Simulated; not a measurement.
# Sb2Au, PBE: a self-consistent calculation at fixed positions

Program: an electronic-structure code (development build), plane waves with its own PAW datasets. The system is an isolated atom, molecule or cluster in a periodic box.

## Input

Lengths are in Å, energies in eV and positions fractional. Keys for the starting density, mixing and convergence are left out.

```yaml
crystal:
  lattice:
    - [12.560521, 0.0, 0.0]
    - [0.0, 12.560521, 0.0]
    - [0.0, 0.0, 12.560521]
  atoms:
    - { symbol: Sb, position: [0.621610071, 0.570211651, 0.358786529] }
    - { symbol: Au, position: [0.5, 0.5, 0.5] }
    - { symbol: Sb, position: [0.378389929, 0.429788349, 0.641213471] }
kpoints:
  mp_grid: { grid: [1, 1, 1], shift: [0.0, 0.0, 0.0] }
magnetization:
  spin_polarized: true
scf:
  occupations: { method: fermi_dirac }
hamiltonian:
  pseudopotentials: { kind: paw }
  xc: pbe
basis:
  ecutwfc: 420
```

## Result

- Free energy: -26113.5608 eV per cell, -8704.5203 eV per atom (its zero depends on the PAW datasets)
- Energy extrapolated to zero smearing: -26113.4663 eV per cell
- Valence electrons: 49
- k-points at the start of the run: 1 (the crystal's symmetry wasn't imposed)
- Spin: collinear
- Total spin moment of the cell: about 0.7 μB

Electrons near each atom are the smooth valence density's integral over a sphere (radii in Å: Sb 1.40, Au 1.40). The spheres may overlap, only waves up to 11 Å⁻¹ are summed, and the values aren't ionic charges. The spin moments are the program's own, from other spheres that don't overlap.

| Atom | Electrons | Spin moment, μB |
|---|---|---|
| Sb 1 | 12.96 | 0.49 |
| Au 2 | 17.90 | 0.01 |
| Sb 3 | 12.96 | -0.28 |

Long-wave Fourier components of the smooth valence density, as its integral over the cell times exp(-iG·r), in electrons:

| h k l | d, Å | Re | Im |
|---|---|---|---|
| 0 0 1 | 12.560 | -36.7 | 0.00 |
| 0 1 0 | 12.560 | -44.5 | 0.00 |
| 1 0 0 | 12.560 | -39.3 | 0.00 |
| 0 1 1 | 8.882 | 42.9 | 0.00 |
| 0 1 -1 | 8.882 | 24.6 | 0.00 |
| 1 0 1 | 8.882 | 45.4 | 0.00 |
| 1 0 -1 | 8.882 | 15.8 | 0.00 |
| 1 1 0 | 8.882 | 27.9 | 0.00 |
| 1 -1 0 | 8.882 | 44.2 | 0.00 |
| 1 1 1 | 7.252 | -42.8 | 0.00 |
| 1 1 -1 | 7.252 | -4.21 | 0.01 |
| 1 -1 1 | 7.252 | -40.0 | 0.00 |
| 1 -1 -1 | 7.252 | -26.9 | 0.00 |
| 0 0 2 | 6.280 | 11.7 | 0.00 |

This state isn't known to be the ground state.
